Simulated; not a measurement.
# Bi4Pd2, PBE +U: a self-consistent calculation at fixed positions

Program: an electronic-structure code (development build), plane waves with its own PAW datasets. The cell matches entry 9012855 of the Crystallography Open Database, at 1.042 times its volume per atom.

## Input

Lengths are in Å, energies in eV and positions fractional. Keys for the starting density, mixing and convergence are left out.

```yaml
crystal:
  lattice:
    - [6.45823512, 2.15443479, 0.0]
    - [6.45823512, -2.15443479, 0.0]
    - [1.25094088, 0.0, -5.60558587]
  atoms:
    - { symbol: Bi, position: [0.156, 0.156, 0.679] }
    - { symbol: Bi, position: [0.844, 0.844, 0.321] }
    - { symbol: Bi, position: [0.576, 0.576, 0.204] }
    - { symbol: Bi, position: [0.424, 0.424, 0.796] }
    - { symbol: Pd, position: [0.226, 0.226, 0.18] }
    - { symbol: Pd, position: [0.774, 0.774, 0.82] }
kpoints:
  mp_grid: { grid: [5, 5, 3], shift: [0.0, 0.0, 0.5] }
magnetization:
  spin_polarized: true
scf:
  occupations: { method: fermi_dirac }
hamiltonian:
  pseudopotentials: { kind: paw }
  xc: pbe
  hubbard:
    projectors: all-electron-ortho-atomic
    sites: [{ species: Pd, l: d, u_eff: 3.03 }]
basis:
  ecutwfc: 420
```

## Result

- Free energy: -63531.7279 eV per cell, -10588.6213 eV per atom (its zero depends on the PAW datasets)
- Energy extrapolated to zero smearing: -63531.6882 eV per cell
- Valence electrons: 96
- k-points at the start of the run: 24
- Spin: collinear, with every site's spin moment under 0.01 μB

Electrons near each atom are the smooth valence density's integral over a sphere (radii in Å: Bi 1.40, Pd 1.40). The spheres may overlap, only waves up to 11 Å⁻¹ are summed, and the values aren't ionic charges.

| Atom | Electrons |
|---|---|
| Bi 1 | 12.76 |
| Bi 2 | 12.76 |
| Bi 3 | 12.76 |
| Bi 4 | 12.76 |
| Pd 5 | 17.39 |
| Pd 6 | 17.39 |

Long-wave Fourier components of the smooth valence density, as its integral over the cell times exp(-iG·r), in electrons:

| h k l | d, Å | Re | Im |
|---|---|---|---|
| 1 1 0 | 6.303 | -26.0 | 0.00 |
| 0 0 1 | 5.606 | 9.91 | 0.00 |
| 1 1 1 | 4.732 | -11.7 | 0.00 |
| 1 0 0 | 4.077 | -2.53 | 0.00 |
| 0 1 0 | 4.077 | -2.53 | 0.00 |
| 1 1 -1 | 3.798 | 1.68 | 0.00 |
| 1 0 1 | 3.414 | -8.95 | 0.00 |
| 0 1 1 | 3.414 | -8.95 | 0.00 |
| 1 0 -1 | 3.192 | -4.65 | 0.00 |
| 0 1 -1 | 3.192 | -4.65 | 0.00 |
| 2 2 0 | 3.152 | 2.76 | 0.00 |
| 2 2 1 | 3.045 | -0.73 | 0.00 |
| 2 1 0 | 3.008 | -27.9 | 0.00 |
| 1 2 0 | 3.008 | -27.9 | 0.00 |

This state isn't known to be the ground state.
